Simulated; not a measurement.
# HgC4F6, r2SCAN: a self-consistent calculation at fixed positions

Program: an electronic-structure code (development build), plane waves with its own PAW datasets. The cell is strained, with displaced atoms. It was generated, and needn't be a real material.

## Input

Lengths are in Å, energies in eV and positions fractional. Keys for the starting density, mixing and convergence are left out.

```yaml
crystal:
  lattice:
    - [4.840653, -0.011716, -0.020029]
    - [-1.665051, 5.292106, 0.004128]
    - [-2.083144, -2.253477, 5.445408]
  atoms:
    - { symbol: Hg, position: [0.98885, 0.003901, 0.999099] }
    - { symbol: C, position: [0.210952, 0.119591, 0.805711] }
    - { symbol: C, position: [0.796434, 0.861074, 0.195961] }
    - { symbol: F, position: [0.384357, 0.012394, 0.74696] }
    - { symbol: F, position: [0.618268, 0.988122, 0.265911] }
    - { symbol: C, position: [0.201096, 0.328725, 0.740401] }
    - { symbol: C, position: [0.802716, 0.677448, 0.268564] }
    - { symbol: F, position: [0.32141, 0.405605, 0.609573] }
    - { symbol: F, position: [0.659193, 0.595586, 0.382562] }
    - { symbol: F, position: [0.021587, 0.456346, 0.778294] }
    - { symbol: F, position: [0.956164, 0.537985, 0.21462] }
kpoints:
  mp_grid: { grid: [4, 4, 4], shift: [0.0, 0.5, 0.5] }
magnetization:
  spin_polarized: false
scf:
  occupations: { method: fermi_dirac }
  lower_state_search: "off"
hamiltonian:
  pseudopotentials: { kind: paw }
  xc: r2scan
basis:
  ecutwfc: 500
```

## Result

- Free energy: -19683.6272 eV per cell, -1789.4207 eV per atom (its zero depends on the PAW datasets)
- Energy extrapolated to zero smearing: -19683.6272 eV per cell
- Valence electrons: 78
- k-points at the start of the run: 32
- Spin: not polarised

Electrons near each atom are the smooth valence density's integral over a sphere (radii in Å: Hg 1.40, C 1.06, F 0.96). The spheres may overlap, only waves up to 11 Å⁻¹ are summed, and the values aren't ionic charges.

| Atom | Electrons |
|---|---|
| Hg 1 | 19.02 |
| C 2 | 5.33 |
| C 3 | 5.13 |
| F 4 | 6.97 |
| F 5 | 6.85 |
| C 6 | 5.95 |
| C 7 | 6.44 |
| F 8 | 7.00 |
| F 9 | 7.02 |
| F 10 | 6.90 |
| F 11 | 6.95 |

Long-wave Fourier components of the smooth valence density, as its integral over the cell times exp(-iG·r), in electrons:

| h k l | d, Å | Re | Im |
|---|---|---|---|
| 0 0 1 | 5.436 | 10.8 | -0.10 |
| 0 1 0 | 4.882 | 8.05 | -0.27 |
| 0 1 -1 | 4.620 | 4.14 | -0.78 |
| 1 0 -1 | 4.348 | -5.07 | 0.61 |
| 1 0 0 | 4.137 | 15.5 | 1.60 |
| 1 -1 0 | 4.126 | 16.0 | 1.25 |
| 1 -1 -1 | 3.489 | 7.22 | 1.00 |
| 1 -1 1 | 3.115 | 4.11 | -0.80 |
| 0 1 1 | 3.090 | 32.8 | 0.04 |
| 1 1 -1 | 3.050 | 7.86 | 0.16 |
| 1 0 -2 | 2.949 | 14.4 | 1.15 |
| 0 1 -2 | 2.893 | 12.6 | -1.97 |
| 1 0 1 | 2.756 | 40.1 | 1.45 |
| 0 0 2 | 2.718 | -13.3 | 0.83 |

This state isn't known to be the ground state.
